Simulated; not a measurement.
# Co2ScSn, PBE: a self-consistent calculation at fixed positions

Program: an electronic-structure code (development build), plane waves with its own PAW datasets. The cell is strained, with displaced atoms. It was generated, and needn't be a real material.

## Input

Lengths are in Å, energies in eV and positions fractional. Keys for the starting density, mixing and convergence are left out.

```yaml
crystal:
  lattice:
    - [-0.009068, 3.12476, 3.105844]
    - [3.135238, -0.009533, 3.106309]
    - [3.163208, 3.153194, -0.037503]
  atoms:
    - { symbol: Co, position: [0.232436, 0.208898, 0.295744] }
    - { symbol: Co, position: [0.694474, 0.80546, 0.731682] }
    - { symbol: Sc, position: [0.498344, 0.499044, 0.52307] }
    - { symbol: Sn, position: [0.030771, 0.010217, 0.974251] }
kpoints:
  mp_grid: { grid: [5, 5, 5], shift: [0.5, 0.0, 0.5] }
magnetization:
  spin_polarized: false
scf:
  occupations: { method: fermi_dirac }
  lower_state_search: "off"
hamiltonian:
  pseudopotentials: { kind: paw }
  xc: pbe
basis:
  ecutwfc: 420
```

## Result

- Free energy: -18413.2236 eV per cell, -4603.3059 eV per atom (its zero depends on the PAW datasets)
- Energy extrapolated to zero smearing: -18413.1572 eV per cell
- Valence electrons: 59
- k-points at the start of the run: 63
- Spin: not polarised

Electrons near each atom are the smooth valence density's integral over a sphere (radii in Å: Co 1.39, Sc 1.40, Sn 1.40). The spheres may overlap, only waves up to 11 Å⁻¹ are summed, and the values aren't ionic charges.

| Atom | Electrons |
|---|---|
| Co 1 | 16.73 |
| Co 2 | 16.76 |
| Sc 3 | 9.83 |
| Sn 4 | 12.52 |

Long-wave Fourier components of the smooth valence density, as the integral over the cell of the density times exp(-iG·r), in electrons:

| h k l | d, Å | Re | Im |
|---|---|---|---|
| 0 0 1 | 3.663 | -3.49 | 3.09 |
| 0 1 0 | 3.620 | 10.3 | -1.02 |
| 1 0 0 | 3.619 | -1.31 | -2.64 |
| 1 1 1 | 3.605 | 2.58 | 0.09 |
| 0 1 1 | 3.154 | -10.5 | 3.31 |
| 1 0 1 | 3.143 | -9.26 | -4.70 |
| 1 1 0 | 3.124 | -10.2 | -6.75 |
| 1 1 2 | 2.233 | 30.9 | -0.63 |
| 1 0 -1 | 2.233 | 30.1 | 5.17 |
| 0 1 -1 | 2.229 | 28.7 | 0.12 |
| 1 -1 0 | 2.220 | 28.8 | 4.42 |
| 1 2 1 | 2.207 | 30.2 | -0.44 |
| 2 1 1 | 2.203 | 29.6 | 4.42 |
| 0 1 2 | 1.911 | 2.78 | 1.93 |

This state isn't known to be the ground state. Spin polarisation was switched off, and a magnetic state may lie much lower.
